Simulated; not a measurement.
# Mn4Na4Y4, r2SCAN: a self-consistent calculation at fixed positions

Program: an electronic-structure code (development build), plane waves with its own PAW datasets. The cell is a known structure type with other elements put in, at an estimated volume. It was generated, and needn't be a real material.

## Input

Lengths are in Å, energies in eV and positions fractional. Keys for the starting density, mixing and convergence are left out.

```yaml
crystal:
  lattice:
    - [7.305052, 0.0, 0.0]
    - [0.0, 4.259811, 0.0]
    - [0.0, 0.0, 8.473985]
  atoms:
    - { symbol: Mn, position: [0.151, 0.25, 0.053] }
    - { symbol: Mn, position: [0.349, 0.75, 0.553] }
    - { symbol: Mn, position: [0.651, 0.25, 0.447] }
    - { symbol: Mn, position: [0.849, 0.75, 0.947] }
    - { symbol: Na, position: [0.271, 0.25, 0.369] }
    - { symbol: Na, position: [0.229, 0.75, 0.869] }
    - { symbol: Na, position: [0.771, 0.25, 0.131] }
    - { symbol: Na, position: [0.729, 0.75, 0.631] }
    - { symbol: "Y", position: [0.024, 0.25, 0.683] }
    - { symbol: "Y", position: [0.476, 0.75, 0.183] }
    - { symbol: "Y", position: [0.524, 0.25, 0.817] }
    - { symbol: "Y", position: [0.976, 0.75, 0.317] }
kpoints:
  mp_grid: { grid: [3, 4, 2], shift: [0.5, 0.5, 0.5] }
magnetization:
  spin_polarized: false
scf:
  occupations: { method: gaussian, width: 0.0131 }
  lower_state_search: "off"
hamiltonian:
  pseudopotentials: { kind: paw }
  xc: r2scan
basis:
  ecutwfc: 500
```

## Result

- Free energy: -36992.4125 eV per cell, -3082.7010 eV per atom (its zero depends on the PAW datasets)
- Energy extrapolated to zero smearing: -36992.4117 eV per cell
- Valence electrons: 140
- k-points at the start of the run: 4
- Spin: not polarised

Electrons near each atom are the smooth valence density's integral over a sphere (radii in Å: Mn 1.40, Na 1.40, Y 1.40). The spheres may overlap, only waves up to 11 Å⁻¹ are summed, and the values aren't ionic charges.

| Atom | Electrons |
|---|---|
| Mn 1 | 14.11 |
| Mn 2 | 14.11 |
| Mn 3 | 14.11 |
| Mn 4 | 14.11 |
| Na 5 | 8.64 |
| Na 6 | 8.64 |
| Na 7 | 8.64 |
| Na 8 | 8.64 |
| Y 9 | 8.78 |
| Y 10 | 8.78 |
| Y 11 | 8.78 |
| Y 12 | 8.78 |

Long-wave Fourier components of the smooth valence density, as its integral over the cell times exp(-iG·r), in electrons:

| h k l | d, Å | Re | Im |
|---|---|---|---|
| 1 0 1 | 5.533 | 18.6 | 0.00 |
| 1 0 -1 | 5.533 | 18.6 | 0.00 |
| 0 0 2 | 4.237 | 17.6 | 0.00 |
| 0 1 1 | 3.806 | -12.6 | 0.00 |
| 0 1 -1 | 3.806 | 12.6 | 0.00 |
| 1 0 2 | 3.665 | 2.04 | 0.00 |
| 1 0 -2 | 3.665 | -2.04 | 0.00 |
| 2 0 0 | 3.652 | -18.3 | 0.00 |
| 1 1 1 | 3.375 | -14.1 | 0.00 |
| 1 1 -1 | 3.375 | -14.1 | 0.00 |
| 1 -1 1 | 3.375 | 14.1 | 0.00 |
| 1 -1 -1 | 3.375 | 14.1 | 0.00 |
| 2 0 1 | 3.354 | -2.10 | 0.00 |
| 2 0 -1 | 3.354 | 2.10 | 0.00 |

This state isn't known to be the ground state.
